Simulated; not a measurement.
# S4Pt2Rb4, a composed functional: a self-consistent calculation at fixed positions

Program: an electronic-structure code (development build), plane waves with its own PAW datasets. The cell is strained, with displaced atoms. It was generated, and needn't be a real material.

## Input

Lengths are in Å, energies in eV and positions fractional. Keys for the starting density, mixing and convergence are left out.

```yaml
crystal:
  lattice:
    - [-0.126859, -0.062259, 7.304243]
    - [5.101035, -3.648563, 1.771409]
    - [5.220755, 3.77864, 1.708721]
  atoms:
    - { symbol: S, position: [0.249431, 0.790724, 0.220917] }
    - { symbol: S, position: [0.749861, 0.792476, 0.206101] }
    - { symbol: S, position: [0.251823, 0.209821, 0.793644] }
    - { symbol: S, position: [0.7398, 0.204311, 0.796732] }
    - { symbol: Pt, position: [0.009892, 0.991561, 0.989404] }
    - { symbol: Pt, position: [0.492005, 0.997637, 0.00956] }
    - { symbol: Rb, position: [0.409168, 0.68824, 0.673246] }
    - { symbol: Rb, position: [0.900534, 0.677986, 0.689373] }
    - { symbol: Rb, position: [0.090899, 0.315758, 0.309252] }
    - { symbol: Rb, position: [0.586168, 0.315509, 0.323996] }
kpoints:
  mp_grid: { grid: [3, 3, 3], shift: [0.5, 0.0, 0.5] }
magnetization:
  spin_polarized: false
scf:
  occupations: { method: fermi_dirac }
  lower_state_search: "off"
hamiltonian:
  pseudopotentials: { kind: paw }
  xc: { exchange: r2scan, correlation: pbesol }
basis:
  ecutwfc: 500
```

## Result

- Free energy: -41884.6272 eV per cell, -4188.4627 eV per atom (its zero depends on the PAW datasets)
- Energy extrapolated to zero smearing: -41884.6271 eV per cell
- Valence electrons: 96
- k-points at the start of the run: 14
- Spin: not polarised

Electrons near each atom are the smooth valence density's integral over a sphere (radii in Å: S 1.32, Pt 1.40, Rb 1.40). The spheres may overlap, only waves up to 11 Å⁻¹ are summed, and the values aren't ionic charges.

| Atom | Electrons |
|---|---|
| S 1 | 5.45 |
| S 2 | 5.42 |
| S 3 | 5.46 |
| S 4 | 5.41 |
| Pt 5 | 17.02 |
| Pt 6 | 17.13 |
| Rb 7 | 7.48 |
| Rb 8 | 7.47 |
| Rb 9 | 7.47 |
| Rb 10 | 7.48 |

Long-wave Fourier components of the smooth valence density, as the integral over the cell of the density times exp(-iG·r), in electrons:

| h k l | d, Å | Re | Im |
|---|---|---|---|
| 1 0 0 | 6.960 | -0.74 | -1.69 |
| 0 0 1 | 6.129 | 24.9 | -0.10 |
| 0 1 0 | 5.950 | 25.2 | 1.04 |
| 0 1 1 | 5.188 | 31.1 | 0.50 |
| 1 1 0 | 5.033 | -0.61 | -1.04 |
| 1 0 1 | 5.008 | 0.24 | 0.30 |
| 1 1 1 | 4.939 | -1.08 | 0.70 |
| 1 0 -1 | 4.277 | 1.55 | -2.54 |
| 1 -1 0 | 4.142 | -0.01 | -2.26 |
| 0 1 -1 | 3.712 | 33.8 | 0.33 |
| 1 -1 -1 | 3.661 | -0.36 | -3.32 |
| 2 0 0 | 3.480 | 18.9 | -0.38 |
| 2 1 1 | 3.408 | 19.0 | 0.98 |
| 1 1 -1 | 3.311 | -0.79 | -1.68 |

This state isn't known to be the ground state.
